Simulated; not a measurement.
# AlNi2Mn, PBE: a self-consistent calculation at fixed positions

Program: an electronic-structure code (development build), plane waves with its own PAW datasets. The cell is a known structure type with other elements put in, then strained and with its atoms displaced. It was generated, and needn't be a real material.

## Input

Lengths are in Å, energies in eV and positions fractional. Keys for the starting density, mixing and convergence are left out.

```yaml
crystal:
  lattice:
    - [0.03005, 3.070734, 2.859009]
    - [2.832843, 0.069782, 2.819277]
    - [2.814834, 3.012994, 0.08779]
  atoms:
    - { symbol: Al, position: [0.0176, 0.990364, 0.992486] }
    - { symbol: Ni, position: [0.252985, 0.251084, 0.262168] }
    - { symbol: Ni, position: [0.776352, 0.751605, 0.739676] }
    - { symbol: Mn, position: [0.506748, 0.491215, 0.485958] }
kpoints:
  mp_grid: { grid: [5, 6, 6], shift: [0.0, 0.5, 0.0] }
magnetization:
  spin_polarized: false
scf:
  occupations: { method: fermi_dirac }
  lower_state_search: "off"
hamiltonian:
  pseudopotentials: { kind: paw }
  xc: pbe
basis:
  ecutwfc: 420
```

## Result

- Free energy: -16116.2769 eV per cell, -4029.0692 eV per atom (its zero depends on the PAW datasets)
- Energy extrapolated to zero smearing: -16116.1356 eV per cell
- Valence electrons: 54
- k-points at the start of the run: 90
- Spin: not polarised

Electrons near each atom are the smooth valence density's integral over a sphere (radii in Å: Al 1.40, Ni 1.38, Mn 1.40). The spheres may overlap, only waves up to 11 Å⁻¹ are summed, and the values aren't ionic charges.

| Atom | Electrons |
|---|---|
| Al 1 | 2.58 |
| Ni 2 | 17.95 |
| Ni 3 | 17.95 |
| Mn 4 | 14.78 |

Long-wave Fourier components of the smooth valence density, as the integral over the cell of the density times exp(-iG·r), in electrons:

| h k l | d, Å | Re | Im |
|---|---|---|---|
| 1 1 1 | 3.380 | -10.4 | -1.12 |
| 1 0 0 | 3.331 | -8.18 | 0.18 |
| 0 1 0 | 3.276 | -10.2 | -0.56 |
| 0 0 1 | 3.246 | -12.2 | -0.92 |
| 1 0 1 | 3.005 | -16.2 | 3.13 |
| 0 1 1 | 2.808 | -16.0 | 1.87 |
| 1 1 0 | 2.793 | -15.8 | 2.76 |
| 2 1 1 | 2.092 | 28.9 | -3.79 |
| 1 1 2 | 2.055 | 28.6 | -0.95 |
| 1 -1 0 | 2.048 | 28.6 | -2.50 |
| 0 1 -1 | 2.002 | 28.1 | -0.30 |
| 1 2 1 | 1.998 | 27.9 | -1.25 |
| 1 0 -1 | 1.964 | 27.3 | -2.68 |
| 2 1 2 | 1.815 | -6.67 | -1.02 |

This state isn't known to be the ground state. Spin polarisation was switched off, and a magnetic state may lie much lower.
